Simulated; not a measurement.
# Ta3NbCu4N8, a composed functional +U: a self-consistent calculation at fixed positions

Program: an electronic-structure code (development build), plane waves with its own PAW datasets. The cell is a crystal's, with a point defect. It was generated, and needn't be a real material.

## Input

Lengths are in Å, energies in eV and positions fractional. Keys for the starting density, mixing and convergence are left out.

```yaml
crystal:
  lattice:
    - [4.770479, 2.768443, -0.002561]
    - [-3.167844, 5.515278, -0.051522]
    - [0.018382, -1.882945, 5.982457]
  atoms:
    - { symbol: Ta, position: [0.229712, 0.399625, 0.499942] }
    - { symbol: Ta, position: [0.260452, 0.868294, 0.499315] }
    - { symbol: Nb, position: [0.753298, 0.127215, 0.500022], spin: 1.0 }
    - { symbol: Ta, position: [0.756636, 0.619676, 0.5055] }
    - { symbol: Cu, position: [0.004948, 0.003785, 0.005628], spin: 1.0 }
    - { symbol: Cu, position: [0.986912, 0.521168, 0.006859], spin: 1.0 }
    - { symbol: Cu, position: [0.501839, 0.2532, 0.013784], spin: 1.0 }
    - { symbol: Cu, position: [0.48313, 0.749664, 0.006317], spin: 1.0 }
    - { symbol: "N", position: [0.045552, 0.082991, 0.338901] }
    - { symbol: "N", position: [0.057112, 0.597375, 0.347561] }
    - { symbol: "N", position: [0.544475, 0.34164, 0.357898] }
    - { symbol: "N", position: [0.569234, 0.855315, 0.350041] }
    - { symbol: "N", position: [0.42937, 0.160518, 0.64095] }
    - { symbol: "N", position: [0.458662, 0.663741, 0.653917] }
    - { symbol: "N", position: [0.931953, 0.413496, 0.629408] }
    - { symbol: "N", position: [0.942337, 0.902873, 0.633097] }
kpoints:
  mp_grid: { grid: [4, 3, 3], shift: [0.5, 0.5, 0.5] }
magnetization:
  spin_polarized: true
scf:
  occupations: { method: gaussian, width: 0.0519 }
hamiltonian:
  pseudopotentials: { kind: paw }
  xc:
    exchange: { pbe: { weight: 1.0, kappa: 0.886, mu: 0.1248 } }
    correlation: lyp
  hubbard:
    sites:
      - { species: Cu, l: d, u_eff: 2.45 }
      - { species: Nb, l: d, u_eff: 2.79 }
    projectors: all-electron-ortho-atomic
total_charge: -1
basis:
  ecutwfc: 420
```

## Result

- Free energy: -63185.1817 eV per cell, -3949.0739 eV per atom (its zero depends on the PAW datasets)
- Energy extrapolated to zero smearing: -63185.1771 eV per cell
- Valence electrons: 169
- k-points at the start of the run: 18
- Spin: collinear, with every site's spin moment under 0.01 μB

Electrons near each atom are the smooth valence density's integral over a sphere (radii in Å: Ta 1.40, Nb 1.40, Cu 1.40, N 1.02). The spheres may overlap, only waves up to 11 Å⁻¹ are summed, and the values aren't ionic charges.

| Atom | Electrons |
|---|---|
| Ta 1 | 12.03 |
| Ta 2 | 11.96 |
| Nb 3 | 12.15 |
| Ta 4 | 12.19 |
| Cu 5 | 18.43 |
| Cu 6 | 18.37 |
| Cu 7 | 18.37 |
| Cu 8 | 18.43 |
| N 9 | 5.03 |
| N 10 | 5.23 |
| N 11 | 5.10 |
| N 12 | 5.11 |
| N 13 | 5.03 |
| N 14 | 5.15 |
| N 15 | 5.33 |
| N 16 | 5.14 |

Long-wave Fourier components of the smooth valence density, as its integral over the cell times exp(-iG·r), in electrons:

| h k l | d, Å | Re | Im |
|---|---|---|---|
| 0 1 0 | 6.121 | -1.44 | 3.49 |
| 0 0 1 | 5.969 | 5.45 | -4.19 |
| 1 0 0 | 5.450 | 1.27 | 0.08 |
| 0 1 -1 | 5.008 | 2.46 | 1.80 |
| 1 0 -1 | 4.372 | -0.90 | -1.41 |
| 1 -1 0 | 4.148 | -3.35 | -2.58 |
| 1 1 0 | 3.997 | 1.95 | 0.59 |
| 1 1 -1 | 3.882 | 0.25 | -0.21 |
| 0 1 1 | 3.789 | -0.14 | 0.28 |
| 1 0 1 | 3.749 | -1.38 | -1.78 |
| 1 -1 1 | 3.520 | 1.21 | -3.72 |
| 1 -1 -1 | 3.303 | 1.54 | -4.72 |
| 0 2 -1 | 3.085 | -2.93 | -4.27 |
| 0 2 0 | 3.060 | 1.60 | -4.08 |

This state isn't known to be the ground state.
